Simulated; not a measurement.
# Hf2La2O2C2, LDA: a self-consistent calculation at fixed positions

Program: an electronic-structure code (development build), plane waves with its own PAW datasets. The cell is a known structure type with other elements put in, then strained and with its atoms displaced. It was generated, and needn't be a real material.

## Input

Lengths are in Å, energies in eV and positions fractional. Keys for the starting density, mixing and convergence are left out.

```yaml
crystal:
  lattice:
    - [1.892885, 3.159717, -0.014815]
    - [-1.799123, 3.105583, 0.012134]
    - [-0.11424, -2.0932, 11.422675]
  atoms:
    - { symbol: Hf, position: [0.978949, 0.009691, 0.990071] }
    - { symbol: Hf, position: [0.492762, 0.495516, 0.503589] }
    - { symbol: La, position: [0.730156, 0.736932, 0.215232] }
    - { symbol: La, position: [0.246286, 0.266764, 0.783506] }
    - { symbol: O, position: [0.184008, 0.222564, 0.602187] }
    - { symbol: O, position: [0.830606, 0.779963, 0.405495] }
    - { symbol: C, position: [0.622145, 0.60299, 0.857911] }
    - { symbol: C, position: [0.407508, 0.369407, 0.144657] }
kpoints:
  mp_grid: { grid: [6, 6, 2], shift: [0.0, 0.5, 0.0] }
magnetization:
  spin_polarized: false
scf:
  occupations: { method: gaussian, width: 0.0144 }
  lower_state_search: "off"
hamiltonian:
  pseudopotentials: { kind: paw }
  xc: lda
basis:
  ecutwfc: 420
```

## Result

- Free energy: -44702.7279 eV per cell, -5587.8410 eV per atom (its zero depends on the PAW datasets)
- Energy extrapolated to zero smearing: -44702.7275 eV per cell
- Valence electrons: 94
- k-points at the start of the run: 36
- Spin: not polarised

Electrons near each atom are the smooth valence density's integral over a sphere (radii in Å: Hf 1.40, La 1.40, O 0.95, C 1.06). The spheres may overlap, only waves up to 11 Å⁻¹ are summed, and the values aren't ionic charges.

| Atom | Electrons |
|---|---|
| Hf 1 | 23.86 |
| Hf 2 | 23.72 |
| La 3 | 8.85 |
| La 4 | 8.91 |
| O 5 | 5.67 |
| O 6 | 5.63 |
| C 7 | 3.87 |
| C 8 | 3.85 |

Long-wave Fourier components of the smooth valence density, as its integral over the cell times exp(-iG·r), in electrons:

| h k l | d, Å | Re | Im |
|---|---|---|---|
| 0 0 1 | 11.421 | -0.36 | 2.34 |
| 0 0 2 | 5.710 | 32.5 | 1.54 |
| 0 0 3 | 3.807 | -9.99 | 4.85 |
| 1 0 0 | 3.204 | -0.59 | 1.73 |
| 1 0 -1 | 3.174 | 18.8 | 2.05 |
| 0 1 0 | 3.130 | -3.07 | -1.93 |
| 1 1 -1 | 3.119 | -1.21 | -1.68 |
| 0 1 -1 | 3.081 | 20.4 | -1.21 |
| 1 1 0 | 3.080 | 20.2 | 2.42 |
| 1 0 1 | 3.003 | 38.9 | 4.74 |
| 0 1 1 | 2.959 | 41.1 | -0.46 |
| 1 1 -2 | 2.942 | 39.6 | 1.49 |
| 1 0 -2 | 2.930 | 9.83 | -1.92 |
| 0 0 4 | 2.855 | 26.9 | 3.50 |

This state isn't known to be the ground state.
